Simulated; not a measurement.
# Na2Al2Ga2, PBE: a self-consistent calculation at fixed positions

Program: an electronic-structure code (development build), plane waves with its own PAW datasets. The cell is a known structure type with other elements put in, then strained and with its atoms displaced. It was generated, and needn't be a real material.

## Input

Lengths are in Å, energies in eV and positions fractional. Keys for the starting density, mixing and convergence are left out.

```yaml
crystal:
  lattice:
    - [3.648606, 0.005441, 0.022277]
    - [1.812488, -7.821442, -0.021686]
    - [-0.021584, -0.014645, -3.528344]
  atoms:
    - { symbol: Na, position: [0.90579, 0.185443, 0.757515] }
    - { symbol: Na, position: [0.069922, 0.817966, 0.256333] }
    - { symbol: Al, position: [0.271524, 0.418284, 0.246545] }
    - { symbol: Al, position: [0.722823, 0.602691, 0.750016] }
    - { symbol: Ga, position: [0.446063, 0.083119, 0.267053] }
    - { symbol: Ga, position: [0.525992, 0.942768, 0.789172] }
kpoints:
  mp_grid: { grid: [5, 3, 5], shift: [0.0, 0.0, 0.5] }
magnetization:
  spin_polarized: false
scf:
  occupations: { method: fermi_dirac }
  lower_state_search: "off"
hamiltonian:
  pseudopotentials: { kind: paw }
  xc: pbe
basis:
  ecutwfc: 420
```

## Result

- Free energy: -11610.1969 eV per cell, -1935.0328 eV per atom (its zero depends on the PAW datasets)
- Energy extrapolated to zero smearing: -11610.1646 eV per cell
- Valence electrons: 50
- k-points at the start of the run: 38
- Spin: not polarised

Electrons near each atom are the smooth valence density's integral over a sphere (radii in Å: Na 1.40, Al 1.40, Ga 1.40). The spheres may overlap, only waves up to 11 Å⁻¹ are summed, and the values aren't ionic charges.

| Atom | Electrons |
|---|---|
| Na 1 | 8.74 |
| Na 2 | 8.66 |
| Al 3 | 1.94 |
| Al 4 | 1.94 |
| Ga 5 | 12.92 |
| Ga 6 | 12.90 |

Long-wave Fourier components of the smooth valence density, as its integral over the cell times exp(-iG·r), in electrons:

| h k l | d, Å | Re | Im |
|---|---|---|---|
| 0 1 0 | 7.824 | 24.9 | -1.60 |
| 0 2 0 | 3.912 | 4.09 | -2.05 |
| 1 0 0 | 3.555 | -7.14 | -0.75 |
| 1 1 0 | 3.551 | -8.93 | 0.66 |
| 0 0 1 | 3.528 | 1.44 | -0.25 |
| 0 1 1 | 3.226 | 5.17 | 1.12 |
| 0 1 -1 | 3.206 | -2.62 | 0.42 |
| 1 -1 0 | 2.994 | -14.5 | -2.43 |
| 1 2 0 | 2.986 | -16.8 | 0.85 |
| 0 2 1 | 2.631 | -1.88 | 3.40 |
| 0 2 -1 | 2.609 | 3.99 | 0.03 |
| 0 3 0 | 2.608 | -7.80 | -0.62 |
| 1 0 -1 | 2.522 | 9.18 | 1.51 |
| 1 1 -1 | 2.515 | -11.6 | -1.54 |

This state isn't known to be the ground state.
